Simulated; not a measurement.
# CdGa2As4, a composed functional: a self-consistent calculation at fixed positions

Program: an electronic-structure code (development build), plane waves with its own PAW datasets. The cell is a known structure type with other elements put in, then strained and with its atoms displaced. It was generated, and needn't be a real material.

## Input

Lengths are in Å, energies in eV and positions fractional. Keys for the starting density, mixing and convergence are left out.

```yaml
crystal:
  lattice:
    - [-0.002559, 5.375962, -0.002605]
    - [5.395778, -0.002559, 0.004286]
    - [2.692455, 2.689226, -5.184924]
  atoms:
    - { symbol: Cd, position: [0.958118, 0.987061, 0.048702] }
    - { symbol: Ga, position: [0.723154, 0.235797, 0.525677] }
    - { symbol: Ga, position: [0.545949, 0.489716, 0.967011] }
    - { symbol: As, position: [0.465244, 0.452267, 0.713468] }
    - { symbol: As, position: [0.546403, 0.075783, 0.30119] }
    - { symbol: As, position: [0.825818, 0.83871, 0.791329] }
    - { symbol: As, position: [0.093447, 0.58456, 0.322633] }
kpoints:
  mp_grid: { grid: [2, 2, 2], shift: [0, 0, 0] }
magnetization:
  spin_polarized: false
scf:
  occupations: { method: fermi_dirac }
hamiltonian:
  pseudopotentials: { kind: paw }
  xc:
    exchange: pbe
    correlation: pbe
    exx: { coeff: 0.389, omega: 0.325 }
basis:
  ecutwfc: 420
```

## Result

The hybrid ran on the mesh above. Its free energy and density were then corrected to a 4×4×4 mesh, by adding the change that a PBE run showed between the two meshes.

- Free energy: -35252.4678 eV per cell, -5036.0668 eV per atom (its zero depends on the PAW datasets)
- Valence electrons: 106
- k-points at the start of the run: 8
- Spin: not polarised

Electrons near each atom are the smooth valence density's integral over a sphere (radii in Å: Cd 1.40, Ga 1.40, As 1.40). The spheres may overlap, only waves up to 11 Å⁻¹ are summed, and the values aren't ionic charges.

| Atom | Electrons |
|---|---|
| Cd 1 | 19.05 |
| Ga 2 | 12.72 |
| Ga 3 | 13.37 |
| As 4 | 14.67 |
| As 5 | 14.18 |
| As 6 | 14.55 |
| As 7 | 14.04 |

Long-wave Fourier components of the smooth valence density, as its integral over the cell times exp(-iG·r), in electrons:

| h k l | d, Å | Re | Im |
|---|---|---|---|
| 0 0 1 | 5.186 | 6.90 | 0.18 |
| 0 1 0 | 4.790 | 1.72 | -2.69 |
| 0 1 1 | 4.784 | 5.78 | 0.73 |
| 1 0 1 | 4.775 | -1.60 | -9.68 |
| 1 0 0 | 4.771 | -4.24 | 23.4 |
| 1 -1 0 | 3.810 | 14.6 | -3.02 |
| 1 1 1 | 3.807 | 18.1 | 10.0 |
| 1 -1 1 | 3.073 | 38.5 | 35.4 |
| 1 1 0 | 3.069 | 22.6 | 35.0 |
| 1 1 2 | 3.068 | 22.9 | -40.3 |
| 1 -1 -1 | 3.068 | 37.9 | -34.0 |
| 0 1 -1 | 2.913 | 10.7 | 22.0 |
| 1 0 2 | 2.909 | 9.44 | 5.80 |
| 0 1 2 | 2.909 | -3.26 | -18.3 |

This state isn't known to be the ground state.
